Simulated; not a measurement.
# Na2O8HgB2Tl6, r2SCAN: a self-consistent calculation at fixed positions

Program: an electronic-structure code (development build), plane waves with its own PAW datasets. The cell is a stack of two films. It was generated, and needn't be a real material.

## Input

Lengths are in Å, energies in eV and positions fractional. Keys for the starting density, mixing and convergence are left out.

```yaml
crystal:
  lattice:
    - [9.070938, 0.009417, 0.006995]
    - [-0.34259, 3.615912, 0.010275]
    - [0.009419, 0.03556, 12.247461]
  atoms:
    - { symbol: Na, position: [0.321202, 0.750041, 0.150731] }
    - { symbol: Na, position: [0.646125, 0.449212, 0.151251] }
    - { symbol: O, position: [0.553814, 0.862179, 0.046924] }
    - { symbol: O, position: [0.195084, 0.171112, 0.060369] }
    - { symbol: Hg, position: [0.993242, 0.084339, 0.156101] }
    - { symbol: O, position: [0.945661, 0.6643, 0.561464] }
    - { symbol: O, position: [0.422948, 0.175723, 0.455839] }
    - { symbol: O, position: [0.054958, 0.652395, 0.768259] }
    - { symbol: O, position: [0.68324, 0.136094, 0.469676] }
    - { symbol: O, position: [0.190013, 0.666439, 0.584606] }
    - { symbol: O, position: [0.573899, 0.187065, 0.265] }
    - { symbol: B, position: [0.062371, 0.665675, 0.639268] }
    - { symbol: B, position: [0.563408, 0.169077, 0.398395] }
    - { symbol: Tl, position: [0.279999, 0.650917, 0.372678] }
    - { symbol: Tl, position: [0.881657, 0.165138, 0.84579] }
    - { symbol: Tl, position: [0.676034, 0.649348, 0.626258] }
    - { symbol: Tl, position: [0.350472, 0.168919, 0.663358] }
    - { symbol: Tl, position: [0.238776, 0.671633, 0.931001] }
    - { symbol: Tl, position: [0.939741, 0.185334, 0.412509] }
kpoints:
  mp_grid: { grid: [2, 5, 2], shift: [0.0, 0.5, 0.5] }
magnetization:
  spin_polarized: false
scf:
  occupations: { method: fermi_dirac }
  lower_state_search: "off"
hamiltonian:
  pseudopotentials: { kind: paw }
  xc: r2scan
basis:
  ecutwfc: 500
```

## Result

- Free energy: -90415.4464 eV per cell, -4758.7077 eV per atom (its zero depends on the PAW datasets)
- Energy extrapolated to zero smearing: -90415.2976 eV per cell
- Valence electrons: 170
- k-points at the start of the run: 10
- Spin: not polarised

Electrons near each atom are the smooth valence density's integral over a sphere (radii in Å: Na 1.40, O 0.95, Hg 1.40, B 1.15, Tl 1.40). The spheres may overlap, only waves up to 11 Å⁻¹ are summed, and the values aren't ionic charges.

| Atom | Electrons |
|---|---|
| Na 1 | 8.37 |
| Na 2 | 8.98 |
| O 3 | 5.35 |
| O 4 | 5.55 |
| Hg 5 | 18.52 |
| O 6 | 5.77 |
| O 7 | 5.76 |
| O 8 | 5.65 |
| O 9 | 5.78 |
| O 10 | 5.86 |
| O 11 | 5.64 |
| B 12 | 4.64 |
| B 13 | 4.10 |
| Tl 14 | 11.20 |
| Tl 15 | 11.14 |
| Tl 16 | 11.15 |
| Tl 17 | 11.18 |
| Tl 18 | 11.18 |
| Tl 19 | 11.15 |

Long-wave Fourier components of the smooth valence density, as its integral over the cell times exp(-iG·r), in electrons:

| h k l | d, Å | Re | Im |
|---|---|---|---|
| 0 0 1 | 12.247 | -9.89 | -11.8 |
| 1 0 0 | 9.031 | 12.6 | -14.0 |
| 1 0 1 | 7.276 | 8.20 | -2.48 |
| 1 0 -1 | 7.262 | 8.40 | -13.2 |
| 0 0 2 | 6.124 | 5.46 | -21.8 |
| 1 0 2 | 5.073 | -2.69 | 0.86 |
| 1 0 -2 | 5.064 | -6.13 | -9.98 |
| 2 0 0 | 4.516 | -0.10 | 2.23 |
| 2 0 1 | 4.240 | -4.50 | -21.4 |
| 2 0 -1 | 4.234 | 6.58 | 5.55 |
| 0 0 3 | 4.082 | -15.2 | -10.8 |
| 1 0 3 | 3.723 | -25.6 | -20.3 |
| 1 0 -3 | 3.717 | -19.9 | -15.5 |
| 2 0 2 | 3.638 | -29.2 | -7.59 |

This state isn't known to be the ground state.
